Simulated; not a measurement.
# CdSb3Sr, BLYP: a self-consistent calculation at fixed positions

Program: an electronic-structure code (development build), plane waves with its own PAW datasets. The system is an isolated atom, molecule or cluster in a periodic box.

## Input

Lengths are in Å, energies in eV and positions fractional. Keys for the starting density, mixing and convergence are left out.

```yaml
crystal:
  lattice:
    - [15.17306, 0.0, 0.0]
    - [0.0, 13.591094, 0.0]
    - [0.0, 0.0, 16.07988]
  atoms:
    - { symbol: Cd, position: [0.477013314, 0.57216474, 0.46426344] }
    - { symbol: Sb, position: [0.634890684, 0.457940335, 0.479933461] }
    - { symbol: Sb, position: [0.391305279, 0.592392946, 0.618507883] }
    - { symbol: Sr, position: [0.533271453, 0.407607054, 0.655480896] }
    - { symbol: Sb, position: [0.365109316, 0.486512373, 0.344519104] }
kpoints:
  mp_grid: { grid: [1, 1, 1], shift: [0.0, 0.0, 0.0] }
magnetization:
  spin_polarized: false
scf:
  occupations: { method: gaussian, width: 0.0987 }
  lower_state_search: "off"
hamiltonian:
  pseudopotentials: { kind: paw }
  xc: blyp
total_charge: -1
basis:
  ecutwfc: 420
```

## Result

- Free energy: -31329.2155 eV per cell, -6265.8431 eV per atom (its zero depends on the PAW datasets)
- Energy extrapolated to zero smearing: -31329.1540 eV per cell
- Valence electrons: 76
- k-points at the start of the run: 1
- Spin: not polarised

Electrons near each atom are the smooth valence density's integral over a sphere (radii in Å: Cd 1.40, Sb 1.40, Sr 1.40). The spheres may overlap, only waves up to 11 Å⁻¹ are summed, and the values aren't ionic charges.

| Atom | Electrons |
|---|---|
| Cd 1 | 18.72 |
| Sb 2 | 12.99 |
| Sb 3 | 12.99 |
| Sr 4 | 7.97 |
| Sb 5 | 12.91 |

Long-wave Fourier components of the smooth valence density, as its integral over the cell times exp(-iG·r), in electrons:

| h k l | d, Å | Re | Im |
|---|---|---|---|
| 0 0 1 | 16.080 | -58.8 | -0.77 |
| 1 0 0 | 15.173 | -59.9 | -10.3 |
| 0 1 0 | 13.591 | -66.8 | 6.57 |
| 1 0 1 | 11.036 | 43.3 | 2.11 |
| 1 0 -1 | 11.036 | 50.3 | 5.10 |
| 0 1 1 | 10.380 | 50.8 | -3.74 |
| 0 1 -1 | 10.380 | 52.9 | -9.96 |
| 1 1 0 | 10.124 | 61.5 | 2.39 |
| 1 -1 0 | 10.124 | 43.2 | 15.3 |
| 1 1 1 | 8.567 | -45.1 | 8.02 |
| 1 1 -1 | 8.567 | -52.2 | 0.47 |
| 1 -1 1 | 8.567 | -28.9 | -14.4 |
| 1 -1 -1 | 8.567 | -38.1 | -4.87 |
| 0 0 2 | 8.040 | 23.2 | 2.69 |

This state isn't known to be the ground state.
